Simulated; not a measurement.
# BaP2Cd2, r2SCAN: a self-consistent calculation at fixed positions

Program: an electronic-structure code (development build), plane waves with its own PAW datasets. The cell is a known structure type with other elements put in, at an estimated volume. It was generated, and needn't be a real material.

## Input

Lengths are in Å, energies in eV and positions fractional. Keys for the starting density, mixing and convergence are left out.

```yaml
crystal:
  lattice:
    - [0.0, 4.318218, 0.0]
    - [4.318218, 0.0, 0.0]
    - [2.159109, 2.159109, -7.106418]
  atoms:
    - { symbol: Ba, position: [0.0, 0.0, 0.0] }
    - { symbol: P, position: [0.3607, 0.3607, 0.2786] }
    - { symbol: P, position: [0.6393, 0.6393, 0.7214] }
    - { symbol: Cd, position: [0.75, 0.25, 0.5] }
    - { symbol: Cd, position: [0.25, 0.75, 0.5] }
kpoints:
  mp_grid: { grid: [4, 4, 3], shift: [0.0, 0.0, 0.5] }
magnetization:
  spin_polarized: false
scf:
  occupations: { method: fermi_dirac }
  lower_state_search: "off"
hamiltonian:
  pseudopotentials: { kind: paw }
  xc: r2scan
basis:
  ecutwfc: 500
```

## Result

- Free energy: -24022.3117 eV per cell, -4804.4623 eV per atom (its zero depends on the PAW datasets)
- Energy extrapolated to zero smearing: -24022.3107 eV per cell
- Valence electrons: 60
- k-points at the start of the run: 17
- Spin: not polarised

Electrons near each atom are the smooth valence density's integral over a sphere (radii in Å: Ba 1.40, P 1.39, Cd 1.40). The spheres may overlap, only waves up to 11 Å⁻¹ are summed, and the values aren't ionic charges.

| Atom | Electrons |
|---|---|
| Ba 1 | 7.28 |
| P 2 | 4.46 |
| P 3 | 4.46 |
| Cd 4 | 18.80 |
| Cd 5 | 18.80 |

Long-wave Fourier components of the smooth valence density, as the integral over the cell of the density times exp(-iG·r), in electrons:

| h k l | d, Å | Re | Im |
|---|---|---|---|
| 0 0 1 | 7.106 | -30.5 | 0.00 |
| 0 1 0 | 4.132 | 1.30 | 0.00 |
| 0 1 1 | 4.132 | 1.30 | 0.00 |
| 1 0 0 | 4.132 | 1.30 | 0.00 |
| 1 0 1 | 4.132 | 1.30 | 0.00 |
| 0 0 2 | 3.553 | 29.4 | 0.00 |
| 0 1 2 | 3.191 | 7.36 | 0.00 |
| 0 1 -1 | 3.191 | 7.36 | 0.00 |
| 1 0 2 | 3.191 | 7.36 | 0.00 |
| 1 0 -1 | 3.191 | 7.36 | 0.00 |
| 1 1 1 | 3.053 | -19.9 | 0.00 |
| 1 -1 0 | 3.053 | -19.9 | 0.00 |
| 1 1 0 | 2.805 | 28.2 | 0.00 |
| 1 1 2 | 2.805 | 28.2 | 0.00 |

This state isn't known to be the ground state.
